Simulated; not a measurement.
# In2Sm2Ag4, PBE: a self-consistent calculation at fixed positions

Program: an electronic-structure code (development build), plane waves with its own PAW datasets. The cell is strained, with displaced atoms. It was generated, and needn't be a real material.

## Input

Lengths are in Å, energies in eV and positions fractional. Keys for the starting density, mixing and convergence are left out.

```yaml
crystal:
  lattice:
    - [-3.511455, 0.016093, 3.576246]
    - [3.474526, 0.003721, 3.539317]
    - [-0.012372, 6.936795, 0.019814]
  atoms:
    - { symbol: In, position: [0.986536, 0.998287, 0.001377] }
    - { symbol: In, position: [0.50259, 0.504083, 0.491424] }
    - { symbol: Sm, position: [0.010098, 0.971764, 0.516757] }
    - { symbol: Sm, position: [0.49138, 0.531796, 0.999306] }
    - { symbol: Ag, position: [0.005407, 0.504014, 0.244621] }
    - { symbol: Ag, position: [0.504573, 0.005134, 0.75394] }
    - { symbol: Ag, position: [0.998329, 0.501747, 0.744168] }
    - { symbol: Ag, position: [0.503245, 0.003034, 0.2466] }
kpoints:
  mp_grid: { grid: [4, 4, 3], shift: [0.5, 0.5, 0.5] }
magnetization:
  spin_polarized: false
scf:
  occupations: { method: fermi_dirac }
  lower_state_search: "off"
hamiltonian:
  pseudopotentials: { kind: paw }
  xc: pbe
basis:
  ecutwfc: 420
```

## Result

- Free energy: -58040.3413 eV per cell, -7255.0427 eV per atom (its zero depends on the PAW datasets)
- Energy extrapolated to zero smearing: -58039.5218 eV per cell
- Valence electrons: 134
- k-points at the start of the run: 24
- Spin: not polarised

Electrons near each atom are the smooth valence density's integral over a sphere (radii in Å: In 1.40, Sm 1.40, Ag 1.40). The spheres may overlap, only waves up to 11 Å⁻¹ are summed, and the values aren't ionic charges.

| Atom | Electrons |
|---|---|
| In 1 | 11.48 |
| In 2 | 11.47 |
| Sm 3 | 13.76 |
| Sm 4 | 13.76 |
| Ag 5 | 18.12 |
| Ag 6 | 18.14 |
| Ag 7 | 18.14 |
| Ag 8 | 18.12 |

Long-wave Fourier components of the smooth valence density, as its integral over the cell times exp(-iG·r), in electrons:

| h k l | d, Å | Re | Im |
|---|---|---|---|
| 0 0 1 | 6.937 | 0.85 | 0.80 |
| 1 0 0 | 5.011 | -0.05 | 0.00 |
| 0 1 0 | 4.959 | 0.05 | 4.80 |
| 1 0 1 | 4.074 | -4.60 | 2.29 |
| 1 0 -1 | 4.050 | -3.17 | -0.82 |
| 0 1 1 | 4.037 | -1.79 | 1.61 |
| 0 1 -1 | 4.031 | -2.20 | -1.41 |
| 1 1 0 | 3.558 | -19.1 | 2.40 |
| 1 -1 0 | 3.493 | -19.5 | 0.63 |
| 0 0 2 | 3.468 | -19.1 | -3.08 |
| 1 1 1 | 3.173 | -0.20 | -0.71 |
| 1 1 -1 | 3.158 | -0.94 | -1.70 |
| 1 -1 1 | 3.124 | 0.13 | 5.38 |
| 1 -1 -1 | 3.115 | -1.23 | 4.41 |

This state isn't known to be the ground state.
